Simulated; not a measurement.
# TbB2Co3, PBE: a self-consistent calculation at fixed positions

Program: an electronic-structure code (development build), plane waves with its own PAW datasets. The cell is disordered. It was generated, and needn't be a real material.

## Input

Lengths are in Å, energies in eV and positions fractional. Keys for the starting density, mixing and convergence are left out.

```yaml
crystal:
  lattice:
    - [3.838962, 0.107522, 0.782315]
    - [0.768873, 4.219953, -0.658284]
    - [-0.549882, -0.216186, 4.594959]
  atoms:
    - { symbol: Tb, position: [0.824703, 0.873864, 0.65976] }
    - { symbol: B, position: [0.565882, 0.369421, 0.151538] }
    - { symbol: B, position: [0.62725, 0.917777, 0.182581] }
    - { symbol: Co, position: [0.393198, 0.401676, 0.589707] }
    - { symbol: Co, position: [0.024366, 0.520702, 0.049277] }
    - { symbol: Co, position: [0.106463, 0.040439, 0.178971] }
kpoints:
  mp_grid: { grid: [5, 4, 4], shift: [0.5, 0.5, 0.5] }
magnetization:
  spin_polarized: false
scf:
  occupations: { method: fermi_dirac }
  lower_state_search: "off"
hamiltonian:
  pseudopotentials: { kind: paw }
  xc: pbe
basis:
  ecutwfc: 420
```

## Result

- Free energy: -25627.3607 eV per cell, -4271.2268 eV per atom (its zero depends on the PAW datasets)
- Energy extrapolated to zero smearing: -25626.9200 eV per cell
- Valence electrons: 76
- k-points at the start of the run: 40
- Spin: not polarised

Electrons near each atom are the smooth valence density's integral over a sphere (radii in Å: Tb 1.40, B 1.15, Co 1.39). The spheres may overlap, only waves up to 11 Å⁻¹ are summed, and the values aren't ionic charges.

| Atom | Electrons |
|---|---|
| Tb 1 | 17.16 |
| B 2 | 2.75 |
| B 3 | 2.99 |
| Co 4 | 16.71 |
| Co 5 | 17.20 |
| Co 6 | 17.20 |

Long-wave Fourier components of the smooth valence density, as its integral over the cell times exp(-iG·r), in electrons:

| h k l | d, Å | Re | Im |
|---|---|---|---|
| 0 0 1 | 4.489 | 2.08 | -1.04 |
| 0 1 0 | 4.157 | -1.64 | -0.34 |
| 1 0 0 | 3.833 | 17.1 | -5.20 |
| 0 1 -1 | 3.485 | 3.61 | 7.91 |
| 1 1 0 | 3.135 | -4.93 | 18.1 |
| 1 0 1 | 3.108 | 9.78 | -15.3 |
| 1 0 -1 | 2.754 | 30.1 | 8.23 |
| 0 1 1 | 2.746 | -7.23 | -4.22 |
| 1 1 -1 | 2.669 | 12.8 | -11.6 |
| 1 -1 0 | 2.581 | 20.4 | -0.65 |
| 1 -1 1 | 2.497 | -27.6 | 4.01 |
| 1 1 1 | 2.482 | -28.5 | -18.4 |
| 0 0 2 | 2.244 | 2.13 | -32.8 |
| 0 1 -2 | 2.203 | -19.7 | -2.78 |

This state isn't known to be the ground state.
